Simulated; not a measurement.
# CdNi3N, PBE +U: a self-consistent calculation at fixed positions

Program: an electronic-structure code (development build), plane waves with its own PAW datasets. The cell is strained, with displaced atoms. It was generated, and needn't be a real material.

## Input

Lengths are in Å, energies in eV and positions fractional. Keys for the starting density, mixing and convergence are left out.

```yaml
crystal:
  lattice:
    - [3.867862, -0.024975, 0.021613]
    - [-0.024975, 3.79949, -0.045947]
    - [0.021613, -0.045947, 3.887116]
  atoms:
    - { symbol: Cd, position: [0.015432, 0.001698, 0.063315] }
    - { symbol: Ni, position: [0.942184, 0.494702, 0.541991], spin: 2.0 }
    - { symbol: Ni, position: [0.513639, 0.984235, 0.487302], spin: -2.0 }
    - { symbol: Ni, position: [0.466335, 0.46415, 0.004249], spin: -2.0 }
    - { symbol: "N", position: [0.508549, 0.537317, 0.488342] }
kpoints:
  mp_grid: { grid: [5, 5, 5], shift: [0.0, 0.0, 0.5] }
magnetization:
  spin_polarized: true
scf:
  occupations: { method: cold, width: 0.1529 }
hamiltonian:
  pseudopotentials: { kind: paw }
  xc: pbe
  hubbard:
    projectors: all-electron-ortho-atomic
    sites: [{ species: Ni, l: d, u: 4.0, j: 0.48 }]
basis:
  ecutwfc: 420
```

## Result

- Free energy: -26152.0497 eV per cell, -5230.4099 eV per atom (its zero depends on the PAW datasets)
- Energy extrapolated to zero smearing: -26152.0477 eV per cell
- Valence electrons: 79
- k-points at the start of the run: 63
- Spin: collinear, with every site's spin moment under 0.01 μB

Electrons near each atom are the smooth valence density's integral over a sphere (radii in Å: Cd 1.40, Ni 1.38, N 1.02). The spheres may overlap, only waves up to 11 Å⁻¹ are summed, and the values aren't ionic charges.

| Atom | Electrons |
|---|---|
| Cd 1 | 19.00 |
| Ni 2 | 18.38 |
| Ni 3 | 18.50 |
| Ni 4 | 18.10 |
| N 5 | 5.22 |

Long-wave Fourier components of the smooth valence density, as its integral over the cell times exp(-iG·r), in electrons:

| h k l | d, Å | Re | Im |
|---|---|---|---|
| 0 0 1 | 3.886 | -4.07 | -3.98 |
| 1 0 0 | 3.867 | -4.12 | 2.21 |
| 0 1 0 | 3.798 | -3.03 | -1.65 |
| 1 0 1 | 2.756 | 1.34 | -9.76 |
| 0 1 -1 | 2.749 | 1.34 | 4.10 |
| 1 -1 0 | 2.728 | 3.37 | -2.53 |
| 1 0 -1 | 2.726 | 4.62 | -9.58 |
| 1 1 0 | 2.693 | 2.06 | -1.94 |
| 0 1 1 | 2.685 | 1.49 | -13.2 |
| 1 -1 1 | 2.259 | 41.5 | -6.46 |
| 1 1 -1 | 2.223 | 38.3 | 15.2 |
| 1 -1 -1 | 2.207 | 39.2 | 6.44 |
| 1 1 1 | 2.204 | 39.6 | 2.66 |
| 0 0 2 | 1.943 | 37.4 | -10.1 |

This state isn't known to be the ground state.
